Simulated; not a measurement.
# Hg2Cl2, PBEsol: a self-consistent calculation at fixed positions

Program: an electronic-structure code (development build), plane waves with its own PAW datasets. The cell is a known structure type with other elements put in, then strained and with its atoms displaced. It was generated, and needn't be a real material.

## Input

Lengths are in Å, energies in eV and positions fractional. Keys for the starting density, mixing and convergence are left out.

```yaml
crystal:
  lattice:
    - [-0.061681, 6.494337, 0.00191]
    - [6.478906, -0.061681, 0.003242]
    - [3.205876, 3.214716, -5.560722]
  atoms:
    - { symbol: Hg, position: [0.130774, 0.144523, 0.736449] }
    - { symbol: Hg, position: [0.85601, 0.898671, 0.268072] }
    - { symbol: Cl, position: [0.376355, 0.362079, 0.292478] }
    - { symbol: Cl, position: [0.651345, 0.6488, 0.71704] }
kpoints:
  mp_grid: { grid: [3, 3, 3], shift: [0.0, 0.5, 0.5] }
magnetization:
  spin_polarized: false
scf:
  occupations: { method: fermi_dirac }
  lower_state_search: "off"
hamiltonian:
  pseudopotentials: { kind: paw }
  xc: pbesol
basis:
  ecutwfc: 420
```

## Result

- Free energy: -29458.2915 eV per cell, -7364.5729 eV per atom (its zero depends on the PAW datasets)
- Energy extrapolated to zero smearing: -29458.2915 eV per cell
- Valence electrons: 54
- k-points at the start of the run: 14
- Spin: not polarised

Electrons near each atom are the smooth valence density's integral over a sphere (radii in Å: Hg 1.40, Cl 1.28). The spheres may overlap, only waves up to 11 Å⁻¹ are summed, and the values aren't ionic charges.

| Atom | Electrons |
|---|---|
| Hg 1 | 18.41 |
| Hg 2 | 18.40 |
| Cl 3 | 6.10 |
| Cl 4 | 6.09 |

Long-wave Fourier components of the smooth valence density, as the integral over the cell of the density times exp(-iG·r), in electrons:

| h k l | d, Å | Re | Im |
|---|---|---|---|
| 1 0 0 | 5.610 | 14.7 | 1.59 |
| 1 0 1 | 5.607 | 16.9 | 1.43 |
| 0 1 0 | 5.601 | 17.1 | -3.06 |
| 0 1 1 | 5.596 | 14.0 | -2.74 |
| 0 0 1 | 5.563 | -6.04 | 0.13 |
| 1 -1 0 | 4.630 | 42.1 | 5.09 |
| 1 1 1 | 4.543 | 42.0 | -5.02 |
| 1 -1 1 | 3.559 | -2.52 | 0.22 |
| 1 -1 -1 | 3.558 | -6.88 | -0.91 |
| 1 1 0 | 3.521 | -3.39 | 0.38 |
| 1 1 2 | 3.517 | -5.96 | 0.88 |
| 2 0 1 | 3.247 | 33.9 | 0.30 |
| 0 2 1 | 3.239 | 32.8 | -8.18 |
| 1 0 -1 | 3.221 | -14.5 | -1.59 |

This state isn't known to be the ground state.
